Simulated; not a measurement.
# La2In2Se4O2, r2SCAN: a self-consistent calculation at fixed positions

Program: an electronic-structure code (development build), plane waves with its own PAW datasets. The cell is a known structure type with other elements put in, at an estimated volume. It was generated, and needn't be a real material.

## Input

Lengths are in Å, energies in eV and positions fractional. Keys for the starting density, mixing and convergence are left out.

```yaml
crystal:
  lattice:
    - [4.163325, 0.0, 0.0]
    - [0.0, 4.14563, 0.0]
    - [0.0, 0.0, 12.93672]
  atoms:
    - { symbol: La, position: [0.25, 0.25, 0.0981] }
    - { symbol: La, position: [0.75, 0.75, 0.9019] }
    - { symbol: In, position: [0.25, 0.25, 0.6077] }
    - { symbol: In, position: [0.75, 0.75, 0.3923] }
    - { symbol: Se, position: [0.25, 0.25, 0.4118] }
    - { symbol: Se, position: [0.75, 0.75, 0.5882] }
    - { symbol: Se, position: [0.25, 0.25, 0.7903] }
    - { symbol: Se, position: [0.75, 0.75, 0.2097] }
    - { symbol: O, position: [0.75, 0.25, 0.0] }
    - { symbol: O, position: [0.25, 0.75, 0.0] }
kpoints:
  mp_grid: { grid: [4, 4, 2], shift: [0.0, 0.5, 0.0] }
magnetization:
  spin_polarized: false
scf:
  occupations: { method: fermi_dirac, width: 0.0101 }
  lower_state_search: "off"
hamiltonian:
  pseudopotentials: { kind: paw }
  xc: r2scan
basis:
  ecutwfc: 500
```

## Result

- Free energy: -46817.5452 eV per cell, -4681.7545 eV per atom (its zero depends on the PAW datasets)
- Energy extrapolated to zero smearing: -46817.5452 eV per cell
- Valence electrons: 124
- k-points at the start of the run: 12
- Spin: not polarised

Electrons near each atom are the smooth valence density's integral over a sphere (radii in Å: La 1.40, In 1.40, Se 1.40, O 0.95). The spheres may overlap, only waves up to 11 Å⁻¹ are summed, and the values aren't ionic charges.

| Atom | Electrons |
|---|---|
| La 1 | 8.16 |
| La 2 | 8.16 |
| In 3 | 11.50 |
| In 4 | 11.50 |
| Se 5 | 15.13 |
| Se 6 | 15.13 |
| Se 7 | 15.21 |
| Se 8 | 15.21 |
| O 9 | 5.70 |
| O 10 | 5.70 |

Long-wave Fourier components of the smooth valence density, as its integral over the cell times exp(-iG·r), in electrons:

| h k l | d, Å | Re | Im |
|---|---|---|---|
| 0 0 1 | 12.937 | -9.52 | 0.00 |
| 0 0 2 | 6.468 | 9.40 | 0.00 |
| 1 0 1 | 3.963 | 16.1 | 0.00 |
| 1 0 -1 | 3.963 | -16.1 | 0.00 |
| 0 1 1 | 3.948 | 16.0 | 0.00 |
| 0 1 -1 | 3.948 | -16.0 | 0.00 |
| 1 0 2 | 3.501 | 6.99 | 0.00 |
| 1 0 -2 | 3.501 | -6.99 | 0.00 |
| 0 1 2 | 3.490 | 7.00 | 0.00 |
| 0 1 -2 | 3.490 | -7.00 | 0.00 |
| 0 0 4 | 3.234 | -13.3 | 0.00 |
| 1 0 3 | 2.995 | -32.0 | 0.00 |
| 1 0 -3 | 2.995 | 32.0 | 0.00 |
| 0 1 3 | 2.989 | -32.0 | 0.00 |

This state isn't known to be the ground state.
